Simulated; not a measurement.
# S4Nb2Sn2, r2SCAN with spin-orbit coupling: a self-consistent calculation at fixed positions

Program: an electronic-structure code (development build), plane waves with its own PAW datasets. The cell is strained, with displaced atoms. It was generated, and needn't be a real material.

## Input

Lengths are in Å, energies in eV and positions fractional. Keys for the starting density, mixing and convergence are left out.

```yaml
crystal:
  lattice:
    - [3.270642, -0.031375, -0.001457]
    - [-1.662492, 2.894907, -0.000916]
    - [-0.007614, -0.009924, 17.79494]
  atoms:
    - { symbol: S, position: [0.011414, 0.998024, 0.157144] }
    - { symbol: S, position: [0.019377, 0.004863, 0.662786] }
    - { symbol: S, position: [0.000311, 0.987977, 0.342808] }
    - { symbol: S, position: [0.017201, 0.990116, 0.846188] }
    - { symbol: Nb, position: [0.339695, 0.670866, 0.251722], spin: 1, spin_axis: [0.99995, -0.00959, -0.00045] }
    - { symbol: Nb, position: [0.649512, 0.305247, 0.760946], spin: 1, spin_axis: [0.99995, -0.00959, -0.00045] }
    - { symbol: Sn, position: [0.981486, 0.014993, 0.999] }
    - { symbol: Sn, position: [0.972223, 0.993832, 0.504029] }
kpoints:
  mp_grid: { grid: [6, 6, 1], shift: [0.5, 0.5, 0.0] }
magnetization:
  noncollinear: true
  spin_orbit: true
scf:
  occupations: { method: fermi_dirac, width: 0.0233 }
hamiltonian:
  pseudopotentials: { kind: paw_fr }
  xc: r2scan
basis:
  ecutwfc: 500
```

## Result

- Free energy: -24802.7427 eV per cell, -3100.3428 eV per atom (its zero depends on the PAW datasets)
- Energy extrapolated to zero smearing: -24802.7409 eV per cell
- Valence electrons: 78
- k-points at the start of the run: 36
- Spin: spinor wavefunctions, with every site's spin moment under 0.01 μB

Electrons near each atom are the smooth valence density's integral over a sphere (radii in Å: S 1.32, Nb 1.40, Sn 1.40). The spheres may overlap, only waves up to 11 Å⁻¹ are summed, and the values aren't ionic charges.

| Atom | Electrons |
|---|---|
| S 1 | 5.44 |
| S 2 | 5.40 |
| S 3 | 5.49 |
| S 4 | 5.62 |
| Nb 5 | 11.38 |
| Nb 6 | 11.45 |
| Sn 7 | 12.10 |
| Sn 8 | 12.06 |

Long-wave Fourier components of the smooth valence density, as the integral over the cell of the density times exp(-iG·r), in electrons:

| h k l | d, Å | Re | Im |
|---|---|---|---|
| 0 0 1 | 17.795 | 1.02 | 0.44 |
| 0 0 2 | 8.898 | -6.61 | 1.63 |
| 0 0 3 | 5.932 | -1.66 | 1.12 |
| 0 0 4 | 4.449 | 28.1 | -3.11 |
| 0 0 5 | 3.559 | 1.42 | 1.14 |
| 0 0 6 | 2.966 | 13.3 | 1.38 |
| 0 1 0 | 2.879 | 19.9 | -0.54 |
| 1 -1 0 | 2.867 | 18.2 | 1.92 |
| 0 1 -1 | 2.842 | -11.6 | -2.59 |
| 0 1 1 | 2.841 | 11.6 | -0.33 |
| 1 -1 -1 | 2.831 | -11.0 | 0.23 |
| 1 -1 1 | 2.830 | 10.7 | -0.19 |
| 1 0 0 | 2.821 | 17.3 | 1.25 |
| 1 0 -1 | 2.786 | 9.86 | -0.01 |

This state isn't known to be the ground state.
